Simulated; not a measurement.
# Se4Nb2Na2, r2SCAN: a self-consistent calculation at fixed positions

Program: an electronic-structure code (development build), plane waves with its own PAW datasets. The cell is a slab in vacuum. It was generated, and needn't be a real material.

## Input

Lengths are in Å, energies in eV and positions fractional. Keys for the starting density, mixing and convergence are left out.

```yaml
crystal:
  lattice:
    - [3.481018, 0.0, 0.0]
    - [1.694497, -2.917136, 0.0]
    - [0.0, 0.0, 30.28028869]
  atoms:
    - { symbol: Se, position: [0.363393, 0.244812, 0.35511468] }
    - { symbol: Se, position: [0.666179, 0.644816, 0.6082364] }
    - { symbol: Se, position: [0.309887, 0.3186, 0.47301747] }
    - { symbol: Se, position: [0.619901, 0.613778, 0.71928933] }
    - { symbol: Nb, position: [0.996065, 0.963856, 0.41345468] }
    - { symbol: Nb, position: [0.010606, 0.928489, 0.66386671] }
    - { symbol: Na, position: [0.944848, 0.021008, 0.28071067] }
    - { symbol: Na, position: [0.938362, 0.012, 0.53746763] }
kpoints:
  mp_grid: { grid: [6, 6, 1], shift: [0.0, 0.0, 0.0] }
magnetization:
  spin_polarized: false
scf:
  occupations: { method: methfessel_paxton, width: 0.1338 }
  lower_state_search: "off"
hamiltonian:
  pseudopotentials: { kind: paw }
  xc: r2scan
efield:
  axis: 3
  dipole_correction: true
basis:
  ecutwfc: 500
```

## Result

- Free energy: -34024.4966 eV per cell, -4253.0621 eV per atom (its zero depends on the PAW datasets)
- Energy extrapolated to zero smearing: -34024.4942 eV per cell
- Valence electrons: 108
- k-points at the start of the run: 20
- Spin: not polarised

Electrons near each atom are the smooth valence density's integral over a sphere (radii in Å: Se 1.40, Nb 1.40, Na 1.40). The spheres may overlap, only waves up to 11 Å⁻¹ are summed, and the values aren't ionic charges.

| Atom | Electrons |
|---|---|
| Se 1 | 15.20 |
| Se 2 | 15.30 |
| Se 3 | 15.24 |
| Se 4 | 15.15 |
| Nb 5 | 11.27 |
| Nb 6 | 11.42 |
| Na 7 | 8.25 |
| Na 8 | 8.38 |

Long-wave Fourier components of the smooth valence density, as the integral over the cell of the density times exp(-iG·r), in electrons:

| h k l | d, Å | Re | Im |
|---|---|---|---|
| 0 0 1 | 30.280 | -69.0 | 8.08 |
| 0 0 2 | 15.140 | -0.69 | -1.45 |
| 0 0 3 | 10.093 | 27.0 | -11.5 |
| 0 0 4 | 7.570 | -6.56 | 13.0 |
| 0 0 5 | 6.056 | -9.54 | -3.39 |
| 0 0 6 | 5.047 | 1.20 | -0.55 |
| 0 0 7 | 4.326 | 3.68 | -7.28 |
| 0 0 8 | 3.785 | 9.75 | 14.7 |
| 0 0 9 | 3.365 | -16.8 | -10.9 |
| 0 0 10 | 3.028 | -0.44 | 0.35 |
| 1 0 0 | 3.010 | 1.28 | 2.99 |
| 1 0 1 | 2.995 | -21.7 | -3.85 |
| 1 0 -1 | 2.995 | 17.1 | 10.8 |
| 1 1 0 | 2.969 | 6.50 | 1.39 |

This state isn't known to be the ground state.
